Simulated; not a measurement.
# SmSi2Ru2, r2SCAN: a self-consistent calculation at fixed positions

Program: an electronic-structure code (development build), plane waves with its own PAW datasets. The cell matches entry 1538169 of the Crystallography Open Database, at 1.011 times its volume per atom.

## Input

Lengths are in Å, energies in eV and positions fractional. Keys for the starting density, mixing and convergence are left out.

```yaml
crystal:
  lattice:
    - [0.0, 4.186109, 0.0]
    - [4.186109, 0.0, 0.0]
    - [2.093055, 2.093055, -4.847546]
  atoms:
    - { symbol: Sm, position: [0.0, 0.0, 0.0] }
    - { symbol: Si, position: [0.375, 0.375, 0.25] }
    - { symbol: Si, position: [0.625, 0.625, 0.75] }
    - { symbol: Ru, position: [0.75, 0.25, 0.5] }
    - { symbol: Ru, position: [0.25, 0.75, 0.5] }
kpoints:
  mp_grid: { grid: [5, 5, 4], shift: [0.0, 0.0, 0.5] }
magnetization:
  spin_polarized: false
scf:
  occupations: { method: fermi_dirac }
  lower_state_search: standard
hamiltonian:
  pseudopotentials: { kind: paw }
  xc: r2scan
basis:
  ecutwfc: 500
```

## Result

- Free energy: -21317.1856 eV per cell, -4263.4371 eV per atom (its zero depends on the PAW datasets)
- Energy extrapolated to zero smearing: -21317.0821 eV per cell
- Valence electrons: 56
- k-points at the start of the run: 50 (the crystal's symmetry wasn't imposed)
- Spin: not polarised

Electrons near each atom are the smooth valence density's integral over a sphere (radii in Å: Sm 1.40, Si 1.40, Ru 1.40). The spheres may overlap, only waves up to 11 Å⁻¹ are summed, and the values aren't ionic charges.

| Atom | Electrons |
|---|---|
| Sm 1 | 13.68 |
| Si 2 | 3.90 |
| Si 3 | 3.90 |
| Ru 4 | 15.40 |
| Ru 5 | 15.40 |

Long-wave Fourier components of the smooth valence density, as its integral over the cell times exp(-iG·r), in electrons:

| h k l | d, Å | Re | Im |
|---|---|---|---|
| 0 0 1 | 4.848 | -14.1 | 0.00 |
| 0 1 1 | 3.843 | 7.99 | 0.00 |
| 1 0 1 | 3.843 | 8.00 | 0.00 |
| 0 1 0 | 3.843 | 7.99 | 0.00 |
| 1 0 0 | 3.843 | 8.00 | 0.00 |
| 1 -1 0 | 2.960 | -8.52 | 0.00 |
| 1 1 1 | 2.960 | -8.52 | 0.00 |
| 0 1 2 | 2.558 | 8.14 | 0.00 |
| 1 0 2 | 2.558 | 8.14 | 0.00 |
| 0 1 -1 | 2.558 | 8.14 | 0.00 |
| 1 0 -1 | 2.558 | 8.14 | 0.00 |
| 1 1 2 | 2.526 | 23.2 | 0.00 |
| 1 -1 1 | 2.526 | 23.2 | 0.00 |
| 1 -1 -1 | 2.526 | 23.2 | 0.00 |

This state isn't known to be the ground state.
